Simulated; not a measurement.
# CuF2, PBE: a self-consistent calculation at fixed positions

Program: an electronic-structure code (development build), plane waves with its own PAW datasets. The cell is a known structure type with other elements put in, then strained and with its atoms displaced. It was generated, and needn't be a real material.

## Input

Lengths are in Å, energies in eV and positions fractional. Keys for the starting density, mixing and convergence are left out.

```yaml
crystal:
  lattice:
    - [0.051558, 2.54078, 2.56081]
    - [2.633818, 0.05732, 2.555047]
    - [2.6241, 2.525299, 0.067038]
  atoms:
    - { symbol: Cu, position: [0.026506, 0.965663, 0.062054] }
    - { symbol: F, position: [0.194271, 0.313527, 0.236767] }
    - { symbol: F, position: [0.794612, 0.743365, 0.715493] }
kpoints:
  mp_grid: { grid: [6, 6, 6], shift: [0.0, 0.5, 0.0] }
magnetization:
  spin_polarized: false
scf:
  occupations: { method: fermi_dirac }
  lower_state_search: "off"
hamiltonian:
  pseudopotentials: { kind: paw }
  xc: pbe
basis:
  ecutwfc: 420
```

## Result

- Free energy: -8239.8779 eV per cell, -2746.6260 eV per atom (its zero depends on the PAW datasets)
- Energy extrapolated to zero smearing: -8239.8132 eV per cell
- Valence electrons: 33
- k-points at the start of the run: 108
- Spin: not polarised

Electrons near each atom are the smooth valence density's integral over a sphere (radii in Å: Cu 1.40, F 0.96). The spheres may overlap, only waves up to 11 Å⁻¹ are summed, and the values aren't ionic charges.

| Atom | Electrons |
|---|---|
| Cu 1 | 18.46 |
| F 2 | 6.68 |
| F 3 | 6.68 |

Long-wave Fourier components of the smooth valence density, as its integral over the cell times exp(-iG·r), in electrons:

| h k l | d, Å | Re | Im |
|---|---|---|---|
| 1 1 1 | 3.004 | 13.3 | -4.80 |
| 1 0 0 | 2.926 | 17.4 | -2.23 |
| 0 1 0 | 2.914 | 11.6 | 3.46 |
| 0 0 1 | 2.900 | 12.4 | -5.50 |
| 0 1 1 | 2.602 | 3.67 | -2.07 |
| 1 1 0 | 2.523 | 3.58 | 2.07 |
| 1 0 1 | 2.503 | 1.89 | -8.74 |
| 1 2 1 | 1.833 | 17.5 | -2.54 |
| 1 1 2 | 1.819 | 14.9 | -5.97 |
| 2 1 1 | 1.803 | 15.7 | -4.80 |
| 1 0 -1 | 1.790 | 16.6 | 1.56 |
| 1 -1 0 | 1.790 | 15.5 | -2.62 |
| 0 1 -1 | 1.752 | 14.7 | 3.70 |
| 1 2 2 | 1.581 | 6.53 | -4.54 |

This state isn't known to be the ground state.
